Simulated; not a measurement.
# Co6V3Ga3, PBE: a self-consistent calculation at fixed positions

Program: an electronic-structure code (development build), plane waves with its own PAW datasets. The cell is a slab in vacuum. It was generated, and needn't be a real material.

## Input

Lengths are in Å, energies in eV and positions fractional. Keys for the starting density, mixing and convergence are left out.

```yaml
crystal:
  lattice:
    - [4.175075, 0.0, 0.0]
    - [1.961164, -3.655351, 0.0]
    - [0.0, 0.0, 19.748101]
  atoms:
    - { symbol: Co, position: [0.548293, 0.670193, 0.157079] }
    - { symbol: Co, position: [0.881863, 0.981538, 0.329492] }
    - { symbol: Co, position: [0.234829, 0.267939, 0.498594] }
    - { symbol: Co, position: [0.841689, 0.862652, 0.057998] }
    - { symbol: Co, position: [0.201227, 0.24542, 0.238298] }
    - { symbol: Co, position: [0.512259, 0.65203, 0.401436] }
    - { symbol: V, position: [0.512167, 0.576934, 0.025596] }
    - { symbol: V, position: [0.899483, 0.858947, 0.199227] }
    - { symbol: V, position: [0.229327, 0.254439, 0.385461] }
    - { symbol: Ga, position: [0.229858, 0.211609, 0.101923] }
    - { symbol: Ga, position: [0.563567, 0.590431, 0.291463] }
    - { symbol: Ga, position: [0.818497, 0.032443, 0.468521] }
kpoints:
  mp_grid: { grid: [5, 5, 1], shift: [0.5, 0.0, 0.0] }
magnetization:
  spin_polarized: false
scf:
  occupations: { method: fermi_dirac }
  lower_state_search: "off"
hamiltonian:
  pseudopotentials: { kind: paw }
  xc: pbe
basis:
  ecutwfc: 420
```

## Result

- Free energy: -50839.3877 eV per cell, -4236.6156 eV per atom (its zero depends on the PAW datasets)
- Energy extrapolated to zero smearing: -50839.1668 eV per cell
- Valence electrons: 180
- k-points at the start of the run: 13
- Spin: not polarised

Electrons near each atom are the smooth valence density's integral over a sphere (radii in Å: Co 1.39, V 1.40, Ga 1.40). The spheres may overlap, only waves up to 11 Å⁻¹ are summed, and the values aren't ionic charges.

| Atom | Electrons |
|---|---|
| Co 1 | 16.99 |
| Co 2 | 16.77 |
| Co 3 | 16.58 |
| Co 4 | 16.78 |
| Co 5 | 16.72 |
| Co 6 | 16.95 |
| V 7 | 11.95 |
| V 8 | 12.40 |
| V 9 | 12.46 |
| Ga 10 | 12.27 |
| Ga 11 | 12.48 |
| Ga 12 | 12.20 |

Long-wave Fourier components of the smooth valence density, as its integral over the cell times exp(-iG·r), in electrons:

| h k l | d, Å | Re | Im |
|---|---|---|---|
| 0 0 1 | 19.748 | -11.0 | -107 |
| 0 0 2 | 9.874 | 10.1 | 1.22 |
| 0 0 3 | 6.583 | -5.61 | -33.8 |
| 0 0 4 | 4.937 | 8.12 | -4.82 |
| 0 0 5 | 3.950 | -4.36 | -16.6 |
| 1 0 0 | 3.679 | -8.07 | -0.73 |
| 0 1 0 | 3.655 | 8.26 | 3.91 |
| 1 0 1 | 3.617 | -1.25 | 16.1 |
| 1 0 -1 | 3.617 | -5.08 | 7.91 |
| 0 1 1 | 3.594 | 2.95 | 20.7 |
| 0 1 -1 | 3.594 | -13.6 | 30.1 |
| 1 1 0 | 3.571 | -10.5 | -6.28 |
| 1 1 1 | 3.514 | -9.24 | 2.73 |
| 1 1 -1 | 3.514 | 10.3 | -4.34 |

This state isn't known to be the ground state.
